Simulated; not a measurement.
# Mn3ZnNNaBeH3, PBE: a self-consistent calculation at fixed positions

Program: an electronic-structure code (development build), plane waves with its own PAW datasets. The cell is a stack of two films. It was generated, and needn't be a real material.

## Input

Lengths are in Å, energies in eV and positions fractional. Keys for the starting density, mixing and convergence are left out.

```yaml
crystal:
  lattice:
    - [3.584893, -0.037773, 0.155232]
    - [-0.037773, 3.682734, -0.080068]
    - [0.325099, -0.167685, 7.53057]
  atoms:
    - { symbol: Mn, position: [0.758912, 0.214479, 0.461054] }
    - { symbol: Mn, position: [0.826987, 0.72902, 0.152685] }
    - { symbol: Mn, position: [0.281661, 0.719829, 0.458038] }
    - { symbol: Zn, position: [0.270768, 0.202596, 0.149092] }
    - { symbol: "N", position: [0.768661, 0.757186, 0.468086] }
    - { symbol: Na, position: [0.418696, 0.0674, 0.728787] }
    - { symbol: Be, position: [0.890171, 0.586356, 0.912452] }
    - { symbol: H, position: [0.937945, 0.078225, 0.909222] }
    - { symbol: H, position: [0.922848, 0.583861, 0.731198] }
    - { symbol: H, position: [0.425186, 0.604932, 0.907249] }
kpoints:
  mp_grid: { grid: [5, 5, 3], shift: [0.5, 0.5, 0.0] }
magnetization:
  spin_polarized: false
scf:
  occupations: { method: fermi_dirac }
  lower_state_search: "off"
hamiltonian:
  pseudopotentials: { kind: paw }
  xc: pbe
basis:
  ecutwfc: 420
```

## Result

- Free energy: -17020.1231 eV per cell, -1702.0123 eV per atom (its zero depends on the PAW datasets)
- Energy extrapolated to zero smearing: -17019.9316 eV per cell
- Valence electrons: 76
- k-points at the start of the run: 38
- Spin: not polarised

Electrons near each atom are the smooth valence density's integral over a sphere (radii in Å: Mn 1.40, Zn 1.40, N 1.02, Na 1.40, Be 1.31, H 0.66). The spheres may overlap, only waves up to 11 Å⁻¹ are summed, and the values aren't ionic charges.

| Atom | Electrons |
|---|---|
| Mn 1 | 15.46 |
| Mn 2 | 14.61 |
| Mn 3 | 15.50 |
| Zn 4 | 11.35 |
| N 5 | 5.33 |
| Na 6 | 8.64 |
| Be 7 | 2.77 |
| H 8 | 0.60 |
| H 9 | 0.69 |
| H 10 | 0.61 |

Long-wave Fourier components of the smooth valence density, as its integral over the cell times exp(-iG·r), in electrons:

| h k l | d, Å | Re | Im |
|---|---|---|---|
| 0 0 1 | 7.504 | -15.3 | -17.4 |
| 0 0 2 | 3.752 | 10.5 | -6.93 |
| 0 1 0 | 3.680 | 6.92 | 4.52 |
| 1 0 0 | 3.574 | -1.85 | 2.30 |
| 0 1 -1 | 3.361 | -6.38 | -5.69 |
| 1 0 1 | 3.340 | 8.93 | -10.4 |
| 0 1 1 | 3.249 | 3.98 | 2.85 |
| 1 0 -1 | 3.125 | 0.42 | 5.38 |
| 1 0 2 | 2.706 | 1.53 | 3.12 |
| 0 1 -2 | 2.685 | -4.33 | 6.54 |
| 1 -1 0 | 2.587 | -3.58 | -7.61 |
| 0 1 2 | 2.573 | -5.42 | 1.45 |
| 1 1 0 | 2.541 | -6.67 | 3.12 |
| 1 -1 1 | 2.518 | 23.0 | -20.9 |

This state isn't known to be the ground state.
